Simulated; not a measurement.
# Se2CrAg, HSE06: a self-consistent calculation at fixed positions

Program: an electronic-structure code (development build), plane waves with its own PAW datasets. The cell is strained, with displaced atoms. It was generated, and needn't be a real material.

## Input

Lengths are in Å, energies in eV and positions fractional. Keys for the starting density, mixing and convergence are left out.

```yaml
crystal:
  lattice:
    - [3.694881, -0.011532, -0.033678]
    - [-1.857428, 3.226195, 0.029187]
    - [-1.915309, 1.106568, 7.086499]
  atoms:
    - { symbol: Se, position: [0.165281, 0.813462, 0.410859], spin: 0.0 }
    - { symbol: Cr, position: [0.67539, 0.301533, 0.190212], spin: 3.0 }
    - { symbol: Ag, position: [0.328449, 0.797325, 0.798085], spin: 0.0 }
    - { symbol: Se, position: [0.029882, 0.009373, 0.034045], spin: 0.0 }
kpoints:
  mp_grid: { grid: [3, 3, 2], shift: [0, 0, 0] }
magnetization:
  spin_polarized: true
scf:
  occupations: { method: gaussian, width: 0.2203 }
hamiltonian:
  pseudopotentials: { kind: paw }
  xc: hse06
basis:
  ecutwfc: 420
```

## Result

The hybrid ran on the mesh above. Its free energy and density were then corrected to a 6×6×3 mesh, by adding the change that a PBE run showed between the two meshes.

- Free energy: -21911.5658 eV per cell, -5477.8915 eV per atom (its zero depends on the PAW datasets)
- Valence electrons: 65
- k-points at the start of the run: 10
- Spin: collinear
- Total spin moment of the cell: about 2.9 μB

Electrons near each atom are the smooth valence density's integral over a sphere (radii in Å: Se 1.40, Cr 1.40, Ag 1.40). The spheres may overlap, only waves up to 11 Å⁻¹ are summed, and the values aren't ionic charges. The spin moments are the program's own, from other spheres that don't overlap.

| Atom | Electrons | Spin moment, μB |
|---|---|---|
| Se 1 | 15.08 | -0.28 |
| Cr 2 | 13.55 | 2.98 |
| Ag 3 | 17.99 | -0.02 |
| Se 4 | 15.49 | -0.12 |

Long-wave Fourier components of the smooth valence density, as its integral over the cell times exp(-iG·r), in electrons:

| h k l | d, Å | Re | Im |
|---|---|---|---|
| 0 0 1 | 7.064 | 11.7 | -6.23 |
| 0 0 2 | 3.532 | -2.92 | 6.79 |
| 1 -1 -1 | 3.186 | 24.4 | 9.26 |
| 0 1 0 | 3.180 | 16.4 | 13.1 |
| 1 0 0 | 3.155 | 6.13 | -14.7 |
| 0 1 1 | 3.088 | -7.73 | -7.10 |
| 1 0 -1 | 3.070 | -10.8 | 12.8 |
| 1 -1 0 | 3.058 | -14.9 | -14.5 |
| 1 -1 -2 | 2.772 | 19.6 | 10.1 |
| 0 1 -1 | 2.743 | 20.3 | -9.93 |
| 1 0 1 | 2.722 | 14.4 | -1.13 |
| 0 1 2 | 2.574 | -10.1 | 3.42 |
| 1 0 -2 | 2.567 | 0.51 | -2.70 |
| 1 -1 1 | 2.537 | -3.17 | -0.12 |

This state isn't known to be the ground state.
